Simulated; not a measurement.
# COSeB2H2, a composed functional: a self-consistent calculation at fixed positions

Program: an electronic-structure code (development build), plane waves with its own PAW datasets. The system is an isolated atom, molecule or cluster in a periodic box.

## Input

Lengths are in Å, energies in eV and positions fractional. Keys for the starting density, mixing and convergence are left out.

```yaml
crystal:
  lattice:
    - [15.111779, 0.0, 0.0]
    - [0.0, 12.778389, 0.0]
    - [0.0, 0.0, 13.700266]
  atoms:
    - { symbol: C, position: [0.40044452, 0.530579926, 0.470414802] }
    - { symbol: O, position: [0.403549917, 0.471537631, 0.546949817] }
    - { symbol: Se, position: [0.342908253, 0.478709683, 0.378237456] }
    - { symbol: B, position: [0.492501957, 0.456465922, 0.585627456] }
    - { symbol: B, position: [0.587969199, 0.434833568, 0.610777274] }
    - { symbol: H, position: [0.448412423, 0.594475197, 0.465760075] }
    - { symbol: H, position: [0.657091747, 0.405524803, 0.621762544] }
kpoints:
  mp_grid: { grid: [1, 1, 1], shift: [0.0, 0.0, 0.0] }
magnetization:
  spin_polarized: false
scf:
  occupations: { method: fermi_dirac, width: 0.0201 }
  lower_state_search: "off"
hamiltonian:
  pseudopotentials: { kind: paw }
  xc: { exchange: { slater: 0.66, rpbe: 0.34 }, correlation: lyp }
basis:
  ecutwfc: 420
```

## Result

- Free energy: -6509.0857 eV per cell, -929.8694 eV per atom (its zero depends on the PAW datasets)
- Energy extrapolated to zero smearing: -6509.0629 eV per cell
- Valence electrons: 34
- k-points at the start of the run: 1
- Spin: not polarised

Electrons near each atom are the smooth valence density's integral over a sphere (radii in Å: C 1.06, O 0.95, Se 1.40, B 1.15, H 0.66). The spheres may overlap, only waves up to 11 Å⁻¹ are summed, and the values aren't ionic charges.

| Atom | Electrons |
|---|---|
| C 1 | 4.94 |
| O 2 | 5.99 |
| Se 3 | 15.41 |
| B 4 | 3.34 |
| B 5 | 2.99 |
| H 6 | 0.85 |
| H 7 | 0.81 |

Long-wave Fourier components of the smooth valence density, as its integral over the cell times exp(-iG·r), in electrons:

| h k l | d, Å | Re | Im |
|---|---|---|---|
| 1 0 0 | 15.112 | -23.5 | -16.9 |
| 0 0 1 | 13.700 | -27.1 | -6.09 |
| 0 1 0 | 12.778 | -32.0 | -4.36 |
| 1 0 1 | 10.150 | 9.26 | 15.3 |
| 1 0 -1 | 10.150 | 28.9 | 11.4 |
| 1 1 0 | 9.758 | 21.2 | 19.4 |
| 1 -1 0 | 9.758 | 22.8 | 13.6 |
| 0 1 1 | 9.345 | 26.1 | 9.36 |
| 0 1 -1 | 9.345 | 24.8 | -3.05 |
| 1 1 1 | 7.948 | -8.93 | -15.7 |
| 1 1 -1 | 7.948 | -25.8 | -14.4 |
| 1 -1 1 | 7.948 | -8.28 | -14.5 |
| 1 -1 -1 | 7.948 | -28.6 | -7.23 |
| 2 0 0 | 7.556 | 1.31 | 20.0 |

This state isn't known to be the ground state.
